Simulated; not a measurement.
# Sm2P4Cu2, PBE: a self-consistent calculation at fixed positions

Program: an electronic-structure code (development build), plane waves with its own PAW datasets. The cell is disordered. It was generated, and needn't be a real material.

## Input

Lengths are in Å, energies in eV and positions fractional. Keys for the starting density, mixing and convergence are left out.

```yaml
crystal:
  lattice:
    - [5.864763, 0.387529, -0.639834]
    - [0.331819, 5.435084, 0.651274]
    - [-0.227584, -0.361153, 4.920681]
  atoms:
    - { symbol: Sm, position: [0.791998, 0.43853, 0.307714] }
    - { symbol: Sm, position: [0.32075, 0.156449, 0.241218] }
    - { symbol: P, position: [0.106093, 0.877593, 0.606905] }
    - { symbol: P, position: [0.166028, 0.443548, 0.736597] }
    - { symbol: Cu, position: [0.531101, 0.609379, 0.749309] }
    - { symbol: Cu, position: [0.163883, 0.68697, 0.13131] }
    - { symbol: P, position: [0.556201, 0.047559, 0.789428] }
    - { symbol: P, position: [0.916352, 0.172817, 0.833451] }
kpoints:
  mp_grid: { grid: [3, 4, 4], shift: [0.5, 0.5, 0.0] }
magnetization:
  spin_polarized: false
scf:
  occupations: { method: fermi_dirac }
  lower_state_search: "off"
hamiltonian:
  pseudopotentials: { kind: paw }
  xc: pbe
basis:
  ecutwfc: 420
```

## Result

- Free energy: -32754.3962 eV per cell, -4094.2995 eV per atom (its zero depends on the PAW datasets)
- Energy extrapolated to zero smearing: -32753.6570 eV per cell
- Valence electrons: 90
- k-points at the start of the run: 24
- Spin: not polarised

Electrons near each atom are the smooth valence density's integral over a sphere (radii in Å: Sm 1.40, P 1.39, Cu 1.40). The spheres may overlap, only waves up to 11 Å⁻¹ are summed, and the values aren't ionic charges.

| Atom | Electrons |
|---|---|
| Sm 1 | 13.76 |
| Sm 2 | 13.85 |
| P 3 | 4.53 |
| P 4 | 4.72 |
| Cu 5 | 18.44 |
| Cu 6 | 18.47 |
| P 7 | 4.51 |
| P 8 | 4.83 |

Long-wave Fourier components of the smooth valence density, as its integral over the cell times exp(-iG·r), in electrons:

| h k l | d, Å | Re | Im |
|---|---|---|---|
| 1 0 0 | 5.795 | -5.75 | -13.3 |
| 0 1 0 | 5.439 | -20.4 | 8.40 |
| 0 0 1 | 4.867 | 7.38 | -7.33 |
| 1 1 0 | 4.228 | 11.0 | -9.88 |
| 1 0 -1 | 4.071 | 15.3 | 6.54 |
| 1 -1 0 | 3.747 | -5.48 | -9.31 |
| 0 1 1 | 3.744 | -9.53 | 5.79 |
| 0 1 -1 | 3.520 | 8.37 | 10.6 |
| 1 0 1 | 3.458 | -8.55 | -28.2 |
| 1 1 -1 | 3.312 | -4.75 | 0.28 |
| 1 -1 -1 | 3.209 | 17.4 | -19.2 |
| 1 1 1 | 3.084 | 13.1 | 21.0 |
| 2 0 0 | 2.898 | -4.29 | -9.92 |
| 1 -1 1 | 2.776 | -30.7 | 23.7 |

This state isn't known to be the ground state.
